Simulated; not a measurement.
# Ni2Th, a composed functional: a self-consistent calculation at fixed positions

Program: an electronic-structure code (development build), plane waves with its own PAW datasets. The cell is a known structure type with other elements put in, then strained and with its atoms displaced. It was generated, and needn't be a real material.

## Input

Lengths are in Å, energies in eV and positions fractional. Keys for the starting density, mixing and convergence are left out.

```yaml
crystal:
  lattice:
    - [-0.002214, 3.969242, -0.009766]
    - [4.041204, -0.002214, -0.032569]
    - [2.059098, 1.99539, -4.965374]
  atoms:
    - { symbol: Ni, position: [0.696331, 0.282636, 0.490314] }
    - { symbol: Ni, position: [0.315921, 0.80771, 0.424858] }
    - { symbol: Th, position: [0.933844, 0.930016, 0.982924] }
kpoints:
  mp_grid: { grid: [5, 5, 4], shift: [0.5, 0.0, 0.0] }
magnetization:
  spin_polarized: false
scf:
  occupations: { method: cold, width: 0.18 }
  lower_state_search: "off"
hamiltonian:
  pseudopotentials: { kind: paw }
  xc: { exchange: { rpbe: 0.64, pbe: 0.36 }, correlation: pbe }
basis:
  ecutwfc: 420
```

## Result

- Free energy: -24930.0121 eV per cell, -8310.0040 eV per atom (its zero depends on the PAW datasets)
- Energy extrapolated to zero smearing: -24930.0179 eV per cell
- Valence electrons: 48
- k-points at the start of the run: 51
- Spin: not polarised

Electrons near each atom are the smooth valence density's integral over a sphere (radii in Å: Ni 1.38, Th 1.40). The spheres may overlap, only waves up to 11 Å⁻¹ are summed, and the values aren't ionic charges.

| Atom | Electrons |
|---|---|
| Ni 1 | 17.24 |
| Ni 2 | 17.28 |
| Th 3 | 8.47 |

Long-wave Fourier components of the smooth valence density, as the integral over the cell of the density times exp(-iG·r), in electrons:

| h k l | d, Å | Re | Im |
|---|---|---|---|
| 0 0 1 | 4.944 | -23.0 | -7.56 |
| 0 1 1 | 3.762 | 8.54 | 2.77 |
| 0 1 0 | 3.720 | 7.16 | 1.63 |
| 1 0 1 | 3.690 | 9.52 | 3.78 |
| 1 0 0 | 3.677 | -6.09 | 2.59 |
| 1 -1 0 | 2.833 | -21.0 | -6.18 |
| 1 1 1 | 2.830 | -23.5 | 4.28 |
| 0 1 2 | 2.574 | -5.81 | -0.44 |
| 1 0 2 | 2.542 | 2.89 | 1.92 |
| 0 1 -1 | 2.534 | -3.53 | 4.47 |
| 1 0 -1 | 2.530 | 15.4 | -3.36 |
| 0 0 2 | 2.472 | 21.3 | 11.8 |
| 1 1 2 | 2.472 | 24.9 | 7.29 |
| 1 -1 -1 | 2.466 | 23.6 | -0.82 |

This state isn't known to be the ground state. Spin polarisation was switched off, and a magnetic state may lie much lower.
